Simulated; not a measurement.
# LaAg2, r2SCAN: a self-consistent calculation at fixed positions

Program: an electronic-structure code (development build), plane waves with its own PAW datasets. The cell is a known structure type with other elements put in, then strained and with its atoms displaced. It was generated, and needn't be a real material.

## Input

Lengths are in Å, energies in eV and positions fractional. Keys for the starting density, mixing and convergence are left out.

```yaml
crystal:
  lattice:
    - [4.666308, -0.012395, -0.02665]
    - [-2.343888, 4.171168, 0.012519]
    - [-0.039288, -0.001373, 7.161405]
  atoms:
    - { symbol: La, position: [0.042057, 0.101095, 0.002039] }
    - { symbol: Ag, position: [0.227947, 0.624122, 0.535748] }
    - { symbol: Ag, position: [0.621268, 0.286295, 0.455663] }
kpoints:
  mp_grid: { grid: [5, 4, 3], shift: [0.0, 0.0, 0.5] }
magnetization:
  spin_polarized: false
scf:
  occupations: { method: fermi_dirac, width: 0.0425 }
  lower_state_search: "off"
hamiltonian:
  pseudopotentials: { kind: paw }
  xc: r2scan
basis:
  ecutwfc: 500
```

## Result

- Free energy: -21469.6555 eV per cell, -7156.5518 eV per atom (its zero depends on the PAW datasets)
- Energy extrapolated to zero smearing: -21469.6373 eV per cell
- Valence electrons: 49
- k-points at the start of the run: 31
- Spin: not polarised

Electrons near each atom are the smooth valence density's integral over a sphere (radii in Å: La 1.40, Ag 1.40). The spheres may overlap, only waves up to 11 Å⁻¹ are summed, and the values aren't ionic charges.

| Atom | Electrons |
|---|---|
| La 1 | 7.97 |
| Ag 2 | 17.96 |
| Ag 3 | 17.96 |

Long-wave Fourier components of the smooth valence density, as its integral over the cell times exp(-iG·r), in electrons:

| h k l | d, Å | Re | Im |
|---|---|---|---|
| 0 0 1 | 7.161 | -25.4 | -1.04 |
| 0 1 0 | 4.165 | -9.55 | -7.62 |
| 1 -1 0 | 4.080 | -14.4 | -1.75 |
| 1 0 0 | 4.062 | -3.30 | -6.01 |
| 0 1 -1 | 3.601 | 23.1 | 2.01 |
| 0 1 1 | 3.600 | 10.8 | -0.86 |
| 0 0 2 | 3.580 | 29.9 | 1.20 |
| 1 -1 -1 | 3.560 | 27.6 | 5.70 |
| 1 0 -1 | 3.548 | 6.79 | -0.26 |
| 1 -1 1 | 3.530 | 17.0 | 4.49 |
| 1 0 1 | 3.518 | 18.3 | 6.11 |
| 0 1 -2 | 2.716 | -16.5 | -6.40 |
| 0 1 2 | 2.715 | 2.55 | -2.12 |
| 1 -1 -2 | 2.704 | -18.5 | -1.71 |

This state isn't known to be the ground state.
